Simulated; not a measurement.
# Au6S5Cs4, PBE: a self-consistent calculation at fixed positions

Program: an electronic-structure code (development build), plane waves with its own PAW datasets. The cell is a slab in vacuum. It was generated, and needn't be a real material.

## Input

Lengths are in Å, energies in eV and positions fractional. Keys for the starting density, mixing and convergence are left out.

```yaml
crystal:
  lattice:
    - [5.283784, 0.0, 0.0]
    - [-0.09569, -10.291299, 0.0]
    - [0.0, 0.0, 25.53213494]
  atoms:
    - { symbol: Au, position: [0.070442, 0.152008, 0.60355193] }
    - { symbol: Au, position: [0.094432, 0.907493, 0.5140788] }
    - { symbol: Au, position: [0.102806, 0.83976, 0.64587464] }
    - { symbol: Au, position: [0.057664, 0.405378, 0.5444899] }
    - { symbol: Au, position: [0.116269, 0.327133, 0.41632929] }
    - { symbol: Au, position: [0.073214, 0.643103, 0.46105623] }
    - { symbol: S, position: [0.295253, 0.343378, 0.61718387] }
    - { symbol: S, position: [0.278189, 0.845121, 0.44625968] }
    - { symbol: S, position: [0.293044, 0.215506, 0.35914431] }
    - { symbol: Cs, position: [0.855275, 0.964493, 0.35412537] }
    - { symbol: Cs, position: [0.538624, 0.563185, 0.35898495] }
    - { symbol: Cs, position: [0.513812, 0.172996, 0.5005989] }
    - { symbol: Cs, position: [0.587913, 0.659049, 0.56762523] }
    - { symbol: S, position: [0.849672, 0.463529, 0.47151773] }
    - { symbol: S, position: [0.872342, 0.962536, 0.58931046] }
kpoints:
  mp_grid: { grid: [4, 2, 1], shift: [0.5, 0.0, 0.0] }
magnetization:
  spin_polarized: false
scf:
  occupations: { method: fermi_dirac }
hamiltonian:
  pseudopotentials: { kind: paw }
  xc: pbe
basis:
  ecutwfc: 420
```

## Result

- Free energy: -106095.0340 eV per cell, -7073.0023 eV per atom (its zero depends on the PAW datasets)
- Energy extrapolated to zero smearing: -106094.9743 eV per cell
- Valence electrons: 180
- k-points at the start of the run: 4
- Spin: not polarised

Electrons near each atom are the smooth valence density's integral over a sphere (radii in Å: Au 1.40, S 1.32, Cs 1.40). The spheres may overlap, only waves up to 11 Å⁻¹ are summed, and the values aren't ionic charges.

| Atom | Electrons |
|---|---|
| Au 1 | 17.98 |
| Au 2 | 18.16 |
| Au 3 | 17.77 |
| Au 4 | 18.00 |
| Au 5 | 18.10 |
| Au 6 | 18.03 |
| S 7 | 5.37 |
| S 8 | 5.69 |
| S 9 | 5.55 |
| Cs 10 | 6.67 |
| Cs 11 | 6.67 |
| Cs 12 | 6.70 |
| Cs 13 | 6.69 |
| S 14 | 5.71 |
| S 15 | 5.62 |

Long-wave Fourier components of the smooth valence density, as the integral over the cell of the density times exp(-iG·r), in electrons:

| h k l | d, Å | Re | Im |
|---|---|---|---|
| 0 0 1 | 25.532 | -151 | 8.76 |
| 0 0 2 | 12.766 | 81.3 | -13.6 |
| 0 1 0 | 10.291 | 1.61 | -3.11 |
| 0 1 1 | 9.545 | -2.69 | 18.9 |
| 0 1 -1 | 9.545 | 8.36 | -12.4 |
| 0 0 3 | 8.511 | -14.0 | 11.9 |
| 0 1 2 | 8.012 | -8.04 | -24.9 |
| 0 1 -2 | 8.012 | -15.8 | 21.5 |
| 0 1 3 | 6.559 | 22.0 | 15.0 |
| 0 1 -3 | 6.559 | 11.4 | -24.8 |
| 0 0 4 | 6.383 | -19.4 | -3.99 |
| 0 1 4 | 5.424 | -26.6 | 6.98 |
| 0 1 -4 | 5.424 | 3.99 | 25.7 |
| 1 0 0 | 5.284 | 71.3 | -46.0 |

This state isn't known to be the ground state.
